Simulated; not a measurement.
# Os8Na4, PBE: a self-consistent calculation at fixed positions

Program: an electronic-structure code (development build), plane waves with its own PAW datasets. The cell is a known structure type with other elements put in, at an estimated volume. It was generated, and needn't be a real material.

## Input

Lengths are in Å, energies in eV and positions fractional. Keys for the starting density, mixing and convergence are left out.

```yaml
crystal:
  lattice:
    - [5.369142, 0.0, 0.0]
    - [-2.684571, 4.649818, 0.0]
    - [0.0, 0.0, 8.82199]
  atoms:
    - { symbol: Os, position: [0.833, 0.666, 0.25] }
    - { symbol: Os, position: [0.167, 0.833, 0.75] }
    - { symbol: Os, position: [0.334, 0.167, 0.25] }
    - { symbol: Os, position: [0.167, 0.334, 0.75] }
    - { symbol: Os, position: [0.833, 0.167, 0.25] }
    - { symbol: Os, position: [0.666, 0.833, 0.75] }
    - { symbol: Na, position: [0.3333, 0.6667, 0.056] }
    - { symbol: Na, position: [0.6666, 0.3333, 0.556] }
    - { symbol: Na, position: [0.3333, 0.6667, 0.444] }
    - { symbol: Na, position: [0.6667, 0.3334, 0.944] }
    - { symbol: Os, position: [0.0, 0.0, 0.0] }
    - { symbol: Os, position: [0.0, 0.0, 0.5] }
kpoints:
  mp_grid: { grid: [4, 4, 2], shift: [0.0, 0.0, 0.0] }
magnetization:
  spin_polarized: false
scf:
  occupations: { method: gaussian, width: 0.2408 }
  lower_state_search: "off"
hamiltonian:
  pseudopotentials: { kind: paw }
  xc: pbe
basis:
  ecutwfc: 420
```

## Result

- Free energy: -97012.7986 eV per cell, -8084.3999 eV per atom (its zero depends on the PAW datasets)
- Energy extrapolated to zero smearing: -97012.5683 eV per cell
- Valence electrons: 164
- k-points at the start of the run: 14
- Spin: not polarised

Electrons near each atom are the smooth valence density's integral over a sphere (radii in Å: Os 1.40, Na 1.40). The spheres may overlap, only waves up to 11 Å⁻¹ are summed, and the values aren't ionic charges.

| Atom | Electrons |
|---|---|
| Os 1 | 14.76 |
| Os 2 | 14.76 |
| Os 3 | 14.76 |
| Os 4 | 14.76 |
| Os 5 | 14.76 |
| Os 6 | 14.76 |
| Na 7 | 8.45 |
| Na 8 | 8.45 |
| Na 9 | 8.45 |
| Na 10 | 8.45 |
| Os 11 | 14.73 |
| Os 12 | 14.73 |

Long-wave Fourier components of the smooth valence density, as its integral over the cell times exp(-iG·r), in electrons:

| h k l | d, Å | Re | Im |
|---|---|---|---|
| 0 1 0 | 4.650 | 21.6 | 0.00 |
| 1 0 0 | 4.650 | 21.6 | 0.00 |
| 1 -1 0 | 4.650 | 21.6 | 0.00 |
| 0 0 2 | 4.411 | -25.0 | 0.00 |
| 0 1 1 | 4.113 | -11.2 | 0.00 |
| 0 1 -1 | 4.113 | 11.2 | 0.00 |
| 1 0 1 | 4.113 | 11.2 | 0.00 |
| 1 0 -1 | 4.113 | -11.2 | 0.00 |
| 1 -1 1 | 4.113 | -11.2 | 0.00 |
| 1 -1 -1 | 4.113 | 11.2 | 0.00 |
| 0 1 2 | 3.200 | -0.63 | 0.00 |
| 0 1 -2 | 3.200 | -0.63 | 0.00 |
| 1 0 2 | 3.200 | -0.63 | 0.00 |
| 1 0 -2 | 3.200 | -0.63 | 0.00 |

This state isn't known to be the ground state.
